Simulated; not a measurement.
# K2TiF6, PBE +U: a self-consistent calculation at fixed positions

Program: an electronic-structure code (development build), plane waves with its own PAW datasets. The cell matches entry 2010891 of the Crystallography Open Database, at 1.000 times its volume per atom.

## Input

Lengths are in Å, energies in eV and positions fractional. Keys for the starting density, mixing and convergence are left out.

```yaml
crystal:
  lattice:
    - [5.73453367, 0.0, 0.0]
    - [-2.86726684, 4.96624974, 0.0]
    - [0.0, 0.0, 4.66279558]
  atoms:
    - { symbol: K, position: [0.33333, 0.66667, 0.69254] }
    - { symbol: K, position: [0.66667, 0.33333, 0.30746] }
    - { symbol: Ti, position: [0.0, 0.0, 0.0] }
    - { symbol: F, position: [0.15549, 0.31099, 0.22237] }
    - { symbol: F, position: [0.68901, 0.8445, 0.22237] }
    - { symbol: F, position: [0.1555, 0.84451, 0.22237] }
    - { symbol: F, position: [0.31099, 0.15549, 0.77763] }
    - { symbol: F, position: [0.8445, 0.68901, 0.77763] }
    - { symbol: F, position: [0.84451, 0.1555, 0.77763] }
kpoints:
  mp_grid: { grid: [4, 4, 4], shift: [0.0, 0.0, 0.5] }
magnetization:
  spin_polarized: true
scf:
  occupations: { method: methfessel_paxton, width: 0.0685 }
hamiltonian:
  pseudopotentials: { kind: paw }
  xc: pbe
  hubbard:
    projectors: all-electron-ortho-atomic
    sites: [{ species: Ti, l: d, u_eff: 5.99 }]
basis:
  ecutwfc: 420
```

## Result

- Free energy: -10433.3158 eV per cell, -1159.2573 eV per atom (its zero depends on the PAW datasets)
- Energy extrapolated to zero smearing: -10433.3158 eV per cell
- Valence electrons: 72
- k-points at the start of the run: 10
- Spin: collinear, with every site's spin moment under 0.01 μB

Electrons near each atom are the smooth valence density's integral over a sphere (radii in Å: K 1.40, Ti 1.40, F 0.96). The spheres may overlap, only waves up to 11 Å⁻¹ are summed, and the values aren't ionic charges.

| Atom | Electrons |
|---|---|
| K 1 | 7.81 |
| K 2 | 7.81 |
| Ti 3 | 12.50 |
| F 4 | 6.75 |
| F 5 | 6.75 |
| F 6 | 6.75 |
| F 7 | 6.75 |
| F 8 | 6.75 |
| F 9 | 6.75 |

Eigenvalues of the Hubbard occupation matrices (spin up; spin down):

- Ti 3 3d: 0.14 0.14 0.14 0.26 0.26; 0.14 0.14 0.14 0.26 0.26

Long-wave Fourier components of the smooth valence density, as its integral over the cell times exp(-iG·r), in electrons:

| h k l | d, Å | Re | Im |
|---|---|---|---|
| 1 -1 0 | 4.966 | 12.0 | 0.00 |
| 0 1 0 | 4.966 | 12.0 | 0.00 |
| 1 0 0 | 4.966 | 12.0 | 0.00 |
| 0 0 1 | 4.663 | 10.9 | 0.00 |
| 1 -1 1 | 3.399 | 10.4 | 0.00 |
| 1 -1 -1 | 3.399 | 11.7 | 0.00 |
| 0 1 1 | 3.399 | 10.4 | 0.00 |
| 0 1 -1 | 3.399 | 11.7 | 0.00 |
| 1 0 1 | 3.399 | 11.7 | 0.00 |
| 1 0 -1 | 3.399 | 10.4 | 0.00 |
| 1 -2 0 | 2.867 | 6.16 | 0.00 |
| 1 1 0 | 2.867 | 6.16 | 0.00 |
| 2 -1 0 | 2.867 | 6.16 | 0.00 |
| 2 -2 0 | 2.483 | -12.5 | 0.00 |

This state isn't known to be the ground state.
